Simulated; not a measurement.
# W2Mn2O8, PBE +U: a self-consistent calculation at fixed positions

Program: an electronic-structure code (development build), plane waves with its own PAW datasets. The cell is a known structure type with other elements put in, at an estimated volume. It was generated, and needn't be a real material.

## Input

Lengths are in Å, energies in eV and positions fractional. Keys for the starting density, mixing and convergence are left out.

```yaml
crystal:
  lattice:
    - [4.78659183, 0.0, 0.0]
    - [0.74313154, 5.89080235, 0.0]
    - [-0.213994, -0.12759509, 4.95927802]
  atoms:
    - { symbol: W, position: [0.02117, 0.17347, 0.25421], spin: 1.0 }
    - { symbol: W, position: [0.97883, 0.82653, 0.74579], spin: -1.0 }
    - { symbol: Mn, position: [0.4953, 0.6601, 0.2453], spin: 4.5 }
    - { symbol: Mn, position: [0.5047, 0.3399, 0.7547], spin: -4.5 }
    - { symbol: O, position: [0.249, 0.3519, 0.4239] }
    - { symbol: O, position: [0.751, 0.6481, 0.5761] }
    - { symbol: O, position: [0.2162, 0.8811, 0.4276] }
    - { symbol: O, position: [0.7838, 0.1189, 0.5724] }
    - { symbol: O, position: [0.7362, 0.3801, 0.097] }
    - { symbol: O, position: [0.2638, 0.6199, 0.903] }
    - { symbol: O, position: [0.779, 0.9073, 0.0502] }
    - { symbol: O, position: [0.221, 0.0927, 0.9498] }
kpoints:
  mp_grid: { grid: [4, 3, 4], shift: [0.5, 0.0, 0.0] }
magnetization:
  spin_polarized: true
scf:
  occupations: { method: methfessel_paxton, width: 0.0417 }
hamiltonian:
  pseudopotentials: { kind: paw }
  xc: pbe
  hubbard:
    projectors: all-electron-ortho-atomic
    sites:
      - { species: Mn, l: d, u_eff: 3.61 }
      - { species: W, l: d, u_eff: 0.95 }
basis:
  ecutwfc: 420
```

## Result

- Free energy: -33106.2181 eV per cell, -2758.8515 eV per atom (its zero depends on the PAW datasets)
- Energy extrapolated to zero smearing: -33106.2181 eV per cell
- Valence electrons: 106
- k-points at the start of the run: 24
- Spin: collinear
- Total spin moment of the cell: about 0.0 μB

Electrons near each atom are the smooth valence density's integral over a sphere (radii in Å: W 1.40, Mn 1.40, O 0.95). The spheres may overlap, only waves up to 11 Å⁻¹ are summed, and the values aren't ionic charges. The spin moments are the program's own, from other spheres that don't overlap.

| Atom | Electrons | Spin moment, μB |
|---|---|---|
| W 1 | 13.41 | -0.02 |
| W 2 | 13.41 | 0.02 |
| Mn 3 | 14.46 | 3.94 |
| Mn 4 | 14.46 | -3.94 |
| O 5 | 5.81 | 0.01 |
| O 6 | 5.81 | -0.01 |
| O 7 | 5.79 | 0.00 |
| O 8 | 5.79 | 0.00 |
| O 9 | 5.80 | 0.00 |
| O 10 | 5.80 | 0.00 |
| O 11 | 5.76 | 0.00 |
| O 12 | 5.76 | 0.00 |

Long-wave Fourier components of the smooth valence density, as its integral over the cell times exp(-iG·r), in electrons:

| h k l | d, Å | Re | Im |
|---|---|---|---|
| 0 1 0 | 5.889 | -0.98 | 0.00 |
| 0 0 1 | 4.959 | 0.05 | 0.00 |
| 1 0 0 | 4.745 | -1.41 | 0.00 |
| 1 1 0 | 3.941 | 23.0 | 0.00 |
| 0 1 -1 | 3.842 | -0.86 | 0.00 |
| 0 1 1 | 3.746 | 1.02 | 0.00 |
| 1 0 -1 | 3.498 | 1.02 | 0.00 |
| 1 -1 0 | 3.490 | 24.2 | 0.00 |
| 1 0 1 | 3.363 | -4.86 | 0.00 |
| 1 1 -1 | 3.164 | 34.7 | 0.00 |
| 1 1 1 | 3.013 | -29.0 | 0.00 |
| 0 2 0 | 2.944 | -14.5 | 0.00 |
| 1 -1 -1 | 2.873 | -26.1 | 0.00 |
| 1 -1 1 | 2.835 | 24.3 | 0.00 |

This state isn't known to be the ground state.
